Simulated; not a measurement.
# Yb4As4Ag4, RPBE +U: a self-consistent calculation at fixed positions

Program: an electronic-structure code (development build), plane waves with its own PAW datasets. The cell is a known structure type with other elements put in, at an estimated volume. It was generated, and needn't be a real material.

## Input

Lengths are in Å, energies in eV and positions fractional. Keys for the starting density, mixing and convergence are left out.

```yaml
crystal:
  lattice:
    - [7.45971, 0.0, 0.0]
    - [0.0, 4.465535, 0.0]
    - [0.0, 0.0, 8.146611]
  atoms:
    - { symbol: Yb, position: [0.0177, 0.25, 0.6959] }
    - { symbol: Yb, position: [0.4823, 0.75, 0.1959] }
    - { symbol: Yb, position: [0.5177, 0.25, 0.8041] }
    - { symbol: Yb, position: [0.9823, 0.75, 0.3041] }
    - { symbol: As, position: [0.2595, 0.25, 0.3905] }
    - { symbol: As, position: [0.2405, 0.75, 0.8905] }
    - { symbol: As, position: [0.7595, 0.25, 0.1095] }
    - { symbol: As, position: [0.7405, 0.75, 0.6095] }
    - { symbol: Ag, position: [0.1454, 0.25, 0.0647] }
    - { symbol: Ag, position: [0.3546, 0.75, 0.5647] }
    - { symbol: Ag, position: [0.6454, 0.25, 0.4353] }
    - { symbol: Ag, position: [0.8546, 0.75, 0.9353] }
kpoints:
  mp_grid: { grid: [3, 4, 3], shift: [0.5, 0.5, 0.0] }
magnetization:
  spin_polarized: false
scf:
  occupations: { method: fermi_dirac }
hamiltonian:
  pseudopotentials: { kind: paw }
  xc: rpbe
  hubbard:
    projectors: all-electron-ortho-atomic
    sites: [{ species: Yb, l: f, u_eff: 4.59 }]
basis:
  ecutwfc: 420
```

## Result

- Free energy: -105078.3420 eV per cell, -8756.5285 eV per atom (its zero depends on the PAW datasets)
- Energy extrapolated to zero smearing: -105078.3372 eV per cell
- Valence electrons: 232
- k-points at the start of the run: 8
- Spin: not polarised

Electrons near each atom are the smooth valence density's integral over a sphere (radii in Å: Yb 1.40, As 1.40, Ag 1.40). The spheres may overlap, only waves up to 11 Å⁻¹ are summed, and the values aren't ionic charges.

| Atom | Electrons |
|---|---|
| Yb 1 | 22.08 |
| Yb 2 | 22.08 |
| Yb 3 | 22.08 |
| Yb 4 | 22.08 |
| As 5 | 14.08 |
| As 6 | 14.08 |
| As 7 | 14.08 |
| As 8 | 14.08 |
| Ag 9 | 18.07 |
| Ag 10 | 18.07 |
| Ag 11 | 18.07 |
| Ag 12 | 18.07 |

Eigenvalues of the Hubbard occupation matrices (for one spin):

- Yb 1 4f: 0.99 0.99 0.99 1.00 1.00 1.00 1.00
- Yb 2 4f: 0.99 0.99 0.99 1.00 1.00 1.00 1.00
- Yb 3 4f: 0.99 0.99 0.99 1.00 1.00 1.00 1.00
- Yb 4 4f: 0.99 0.99 0.99 1.00 1.00 1.00 1.00

Long-wave Fourier components of the smooth valence density, as its integral over the cell times exp(-iG·r), in electrons:

| h k l | d, Å | Re | Im |
|---|---|---|---|
| 1 0 1 | 5.502 | 12.0 | 0.00 |
| 1 0 -1 | 5.502 | 12.0 | 0.00 |
| 0 0 2 | 4.073 | -8.85 | 0.00 |
| 0 1 1 | 3.916 | 17.7 | 0.00 |
| 0 1 -1 | 3.916 | -17.7 | 0.00 |
| 2 0 0 | 3.730 | 11.9 | 0.00 |
| 1 0 2 | 3.575 | 6.45 | 0.00 |
| 1 0 -2 | 3.575 | -6.45 | 0.00 |
| 1 1 1 | 3.467 | -3.75 | 0.00 |
| 1 1 -1 | 3.467 | -3.75 | 0.00 |
| 1 -1 1 | 3.467 | 3.75 | 0.00 |
| 1 -1 -1 | 3.467 | 3.75 | 0.00 |
| 2 0 1 | 3.391 | -2.92 | 0.00 |
| 2 0 -1 | 3.391 | 2.92 | 0.00 |

This state isn't known to be the ground state.
